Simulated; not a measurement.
# Lu2O6B2, r2SCAN: a self-consistent calculation at fixed positions

Program: an electronic-structure code (development build), plane waves with its own PAW datasets. The cell is strained, with displaced atoms. It was generated, and needn't be a real material.

## Input

Lengths are in Å, energies in eV and positions fractional. Keys for the starting density, mixing and convergence are left out.

```yaml
crystal:
  lattice:
    - [2.382074, 4.092106, 0.093943]
    - [-2.500281, 4.160352, 0.003821]
    - [-2.361797, 1.471586, 5.229369]
  atoms:
    - { symbol: Lu, position: [0.009757, 0.003517, 0.993329] }
    - { symbol: Lu, position: [0.489312, 0.996331, 0.499883] }
    - { symbol: O, position: [0.989649, 0.771102, 0.747746] }
    - { symbol: O, position: [0.240474, 0.220377, 0.754194] }
    - { symbol: O, position: [0.520153, 0.499093, 0.752511] }
    - { symbol: O, position: [0.016776, 0.230274, 0.252317] }
    - { symbol: O, position: [0.758883, 0.754905, 0.261788] }
    - { symbol: O, position: [0.485793, 0.490546, 0.241993] }
    - { symbol: B, position: [0.258606, 0.500906, 0.73404] }
    - { symbol: B, position: [0.733789, 0.511779, 0.244321] }
kpoints:
  mp_grid: { grid: [5, 5, 4], shift: [0.0, 0.5, 0.5] }
magnetization:
  spin_polarized: false
scf:
  occupations: { method: fermi_dirac, width: 0.0318 }
  lower_state_search: "off"
hamiltonian:
  pseudopotentials: { kind: paw }
  xc: r2scan
basis:
  ecutwfc: 500
```

## Result

- Free energy: -33227.8185 eV per cell, -3322.7818 eV per atom (its zero depends on the PAW datasets)
- Energy extrapolated to zero smearing: -33227.8185 eV per cell
- Valence electrons: 92
- k-points at the start of the run: 50
- Spin: not polarised

Electrons near each atom are the smooth valence density's integral over a sphere (radii in Å: Lu 1.40, O 0.95, B 1.15). The spheres may overlap, only waves up to 11 Å⁻¹ are summed, and the values aren't ionic charges.

| Atom | Electrons |
|---|---|
| Lu 1 | 23.16 |
| Lu 2 | 23.08 |
| O 3 | 5.98 |
| O 4 | 6.04 |
| O 5 | 6.10 |
| O 6 | 5.99 |
| O 7 | 6.06 |
| O 8 | 6.11 |
| B 9 | 6.21 |
| B 10 | 6.61 |

Long-wave Fourier components of the smooth valence density, as the integral over the cell of the density times exp(-iG·r), in electrons:

| h k l | d, Å | Re | Im |
|---|---|---|---|
| 0 0 1 | 5.254 | -0.20 | 0.85 |
| 0 1 1 | 4.085 | -0.47 | 0.24 |
| 1 0 0 | 4.055 | 0.44 | -2.54 |
| 1 1 0 | 3.966 | 0.68 | -4.11 |
| 0 1 0 | 3.775 | 27.5 | -0.11 |
| 1 1 1 | 3.691 | 28.4 | 1.18 |
| 1 0 -1 | 3.604 | 26.1 | -1.17 |
| 1 0 1 | 2.922 | 42.9 | 0.58 |
| 0 1 2 | 2.862 | 42.2 | 2.24 |
| 1 1 -1 | 2.815 | 41.7 | -1.11 |
| 0 0 2 | 2.627 | 4.72 | 1.64 |
| 0 1 -1 | 2.558 | -0.08 | -2.43 |
| 1 1 2 | 2.535 | -0.07 | -1.95 |
| 1 0 -2 | 2.458 | 0.06 | -3.49 |

This state isn't known to be the ground state.
